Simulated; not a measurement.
# Ti3Pd5, PBE: a self-consistent calculation at fixed positions

Program: an electronic-structure code (development build), plane waves with its own PAW datasets. The cell is strained, with displaced atoms. It was generated, and needn't be a real material.

## Input

Lengths are in Å, energies in eV and positions fractional. Keys for the starting density, mixing and convergence are left out.

```yaml
crystal:
  lattice:
    - [3.44309, 0.010409, -0.019354]
    - [0.010409, 3.334163, 0.056616]
    - [-0.067832, 0.198425, 11.541012]
  atoms:
    - { symbol: Ti, position: [0.51611, 0.524224, 0.106734] }
    - { symbol: Ti, position: [0.562612, 0.512402, 0.88827] }
    - { symbol: Pd, position: [0.05156, 0.028002, 0.229281] }
    - { symbol: Pd, position: [0.94513, 0.998954, 0.759508] }
    - { symbol: Pd, position: [0.041862, 0.02169, 0.014729] }
    - { symbol: Pd, position: [0.540008, 0.413807, 0.375079] }
    - { symbol: Pd, position: [0.531844, 0.445454, 0.619632] }
    - { symbol: Ti, position: [0.045358, 0.050361, 0.490735] }
kpoints:
  mp_grid: { grid: [5, 5, 2], shift: [0.5, 0.5, 0.5] }
magnetization:
  spin_polarized: false
scf:
  occupations: { method: fermi_dirac, width: 0.0101 }
  lower_state_search: "off"
hamiltonian:
  pseudopotentials: { kind: paw }
  xc: pbe
basis:
  ecutwfc: 420
```

## Result

- Free energy: -42366.0259 eV per cell, -5295.7532 eV per atom (its zero depends on the PAW datasets)
- Energy extrapolated to zero smearing: -42366.0247 eV per cell
- Valence electrons: 126
- k-points at the start of the run: 25
- Spin: not polarised

Electrons near each atom are the smooth valence density's integral over a sphere (radii in Å: Ti 1.40, Pd 1.40). The spheres may overlap, only waves up to 11 Å⁻¹ are summed, and the values aren't ionic charges.

| Atom | Electrons |
|---|---|
| Ti 1 | 11.06 |
| Ti 2 | 10.88 |
| Pd 3 | 17.38 |
| Pd 4 | 17.29 |
| Pd 5 | 17.62 |
| Pd 6 | 17.35 |
| Pd 7 | 17.29 |
| Ti 8 | 10.85 |

Long-wave Fourier components of the smooth valence density, as its integral over the cell times exp(-iG·r), in electrons:

| h k l | d, Å | Re | Im |
|---|---|---|---|
| 0 0 1 | 11.535 | 1.90 | -2.30 |
| 0 0 2 | 5.768 | -0.26 | -3.79 |
| 0 0 3 | 3.845 | 7.24 | -5.55 |
| 1 0 0 | 3.443 | 3.84 | 4.33 |
| 0 1 0 | 3.333 | 6.60 | -15.2 |
| 1 0 -1 | 3.310 | 22.3 | -1.24 |
| 1 0 1 | 3.289 | 3.18 | -3.61 |
| 0 1 1 | 3.231 | 7.48 | 7.41 |
| 0 1 -1 | 3.173 | 15.0 | 11.2 |
| 1 0 -2 | 2.971 | -2.86 | -2.28 |
| 1 0 2 | 2.941 | -11.5 | -6.64 |
| 0 1 2 | 2.929 | -5.99 | -3.80 |
| 0 0 4 | 2.884 | 2.73 | -1.82 |
| 0 1 -2 | 2.844 | -9.77 | 0.14 |

This state isn't known to be the ground state.
